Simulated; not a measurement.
# Hg2In2Co2O4H2, a composed functional: a self-consistent calculation at fixed positions

Program: an electronic-structure code (development build), plane waves with its own PAW datasets. The cell is a stack of two films. It was generated, and needn't be a real material.

## Input

Lengths are in Å, energies in eV and positions fractional. Keys for the starting density, mixing and convergence are left out.

```yaml
crystal:
  lattice:
    - [4.709103, 0.007341, -0.073108]
    - [-1.070582, 2.97339, -0.055017]
    - [-0.176417, -0.273958, 11.482917]
  atoms:
    - { symbol: Hg, position: [0.83162, 0.33895, 0.072867] }
    - { symbol: Hg, position: [0.634064, 0.740237, 0.357802] }
    - { symbol: In, position: [0.238909, 0.035731, 0.219911] }
    - { symbol: In, position: [0.071223, 0.483787, 0.500238] }
    - { symbol: Co, position: [0.129324, 0.359349, 0.744543] }
    - { symbol: Co, position: [0.232098, 0.916871, 0.935268] }
    - { symbol: O, position: [0.323694, 0.949163, 0.66334] }
    - { symbol: O, position: [0.419397, 0.529298, 0.859063] }
    - { symbol: O, position: [0.856089, 0.202263, 0.638567] }
    - { symbol: O, position: [0.95207, 0.777693, 0.823475] }
    - { symbol: H, position: [0.577219, 0.082803, 0.648698] }
    - { symbol: H, position: [0.667464, 0.62479, 0.828475] }
kpoints:
  mp_grid: { grid: [4, 6, 2], shift: [0.0, 0.0, 0.5] }
magnetization:
  spin_polarized: false
scf:
  occupations: { method: fermi_dirac, width: 0.0231 }
  lower_state_search: "off"
hamiltonian:
  pseudopotentials: { kind: paw }
  xc: { exchange: r2scan, correlation: pbesol }
basis:
  ecutwfc: 500
```

## Result

- Free energy: -51504.9069 eV per cell, -4292.0756 eV per atom (its zero depends on the PAW datasets)
- Energy extrapolated to zero smearing: -51504.9033 eV per cell
- Valence electrons: 126
- k-points at the start of the run: 24
- Spin: not polarised

Electrons near each atom are the smooth valence density's integral over a sphere (radii in Å: Hg 1.40, In 1.40, Co 1.39, O 0.95, H 0.66). The spheres may overlap, only waves up to 11 Å⁻¹ are summed, and the values aren't ionic charges.

| Atom | Electrons |
|---|---|
| Hg 1 | 18.62 |
| Hg 2 | 18.70 |
| In 3 | 11.47 |
| In 4 | 11.54 |
| Co 5 | 18.14 |
| Co 6 | 17.12 |
| O 7 | 5.76 |
| O 8 | 5.85 |
| O 9 | 5.94 |
| O 10 | 5.83 |
| H 11 | 0.86 |
| H 12 | 0.80 |

Long-wave Fourier components of the smooth valence density, as its integral over the cell times exp(-iG·r), in electrons:

| h k l | d, Å | Re | Im |
|---|---|---|---|
| 0 0 1 | 11.469 | 9.18 | 8.41 |
| 0 0 2 | 5.734 | -5.86 | 8.55 |
| 1 0 0 | 4.430 | 18.6 | -13.7 |
| 1 0 -1 | 4.197 | -17.5 | -21.6 |
| 1 0 1 | 4.071 | 26.5 | 8.29 |
| 0 0 3 | 3.823 | 8.61 | -9.73 |
| 1 0 -2 | 3.585 | -2.18 | 26.5 |
| 1 0 2 | 3.431 | 10.3 | -5.01 |
| 1 -1 0 | 2.978 | -10.5 | 3.99 |
| 0 1 0 | 2.973 | -2.53 | -1.45 |
| 1 0 -3 | 2.961 | -35.5 | 22.3 |
| 0 1 -1 | 2.912 | -0.27 | -0.57 |
| 1 -1 1 | 2.895 | -15.6 | -26.5 |
| 1 -1 -1 | 2.870 | -0.41 | -17.1 |

This state isn't known to be the ground state.
